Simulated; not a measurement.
# Sn2Mg4, r2SCAN: a self-consistent calculation at fixed positions

Program: an electronic-structure code (development build), plane waves with its own PAW datasets. The cell is strained, with displaced atoms. It was generated, and needn't be a real material.

## Input

Lengths are in Å, energies in eV and positions fractional. Keys for the starting density, mixing and convergence are left out.

```yaml
crystal:
  lattice:
    - [-3.453639, 6.980774, 3.468755]
    - [3.262238, -0.023032, 3.32342]
    - [3.183147, 3.327112, 0.056059]
  atoms:
    - { symbol: Sn, position: [0.031312, 0.926642, 0.018574] }
    - { symbol: Sn, position: [0.510797, 0.559967, 0.996517] }
    - { symbol: Mg, position: [0.14787, 0.370239, 0.227567] }
    - { symbol: Mg, position: [0.609075, 0.783124, 0.352856] }
    - { symbol: Mg, position: [0.407264, 0.223572, 0.718073] }
    - { symbol: Mg, position: [0.868193, 0.551601, 0.773116] }
kpoints:
  mp_grid: { grid: [3, 5, 5], shift: [0.5, 0.0, 0.0] }
magnetization:
  spin_polarized: false
scf:
  occupations: { method: fermi_dirac }
  lower_state_search: "off"
hamiltonian:
  pseudopotentials: { kind: paw }
  xc: r2scan
basis:
  ecutwfc: 500
```

## Result

- Free energy: -19782.6760 eV per cell, -3297.1127 eV per atom (its zero depends on the PAW datasets)
- Energy extrapolated to zero smearing: -19782.6609 eV per cell
- Valence electrons: 68
- k-points at the start of the run: 38
- Spin: not polarised

Electrons near each atom are the smooth valence density's integral over a sphere (radii in Å: Sn 1.40, Mg 1.40). The spheres may overlap, only waves up to 11 Å⁻¹ are summed, and the values aren't ionic charges.

| Atom | Electrons |
|---|---|
| Sn 1 | 12.44 |
| Sn 2 | 12.64 |
| Mg 3 | 8.93 |
| Mg 4 | 9.08 |
| Mg 5 | 9.00 |
| Mg 6 | 8.81 |

Long-wave Fourier components of the smooth valence density, as the integral over the cell of the density times exp(-iG·r), in electrons:

| h k l | d, Å | Re | Im |
|---|---|---|---|
| 1 0 0 | 7.949 | -3.27 | -1.49 |
| 0 1 0 | 3.992 | -10.3 | 4.98 |
| 1 0 1 | 3.989 | 2.15 | -5.90 |
| 2 0 0 | 3.975 | 21.2 | -5.47 |
| 0 1 1 | 3.917 | 2.53 | 1.30 |
| 1 -1 0 | 3.864 | 22.3 | -2.70 |
| 1 1 1 | 3.826 | 16.5 | -0.67 |
| 0 0 1 | 3.744 | 15.4 | 0.51 |
| 2 0 1 | 3.409 | -11.7 | 0.76 |
| 1 1 0 | 3.330 | -7.77 | -3.44 |
| 1 -1 -1 | 3.267 | -12.3 | -0.61 |
| 2 -1 0 | 3.118 | -6.20 | -10.7 |
| 2 1 1 | 3.114 | 9.20 | 6.85 |
| 1 0 -1 | 2.995 | 9.14 | -0.97 |

This state isn't known to be the ground state.
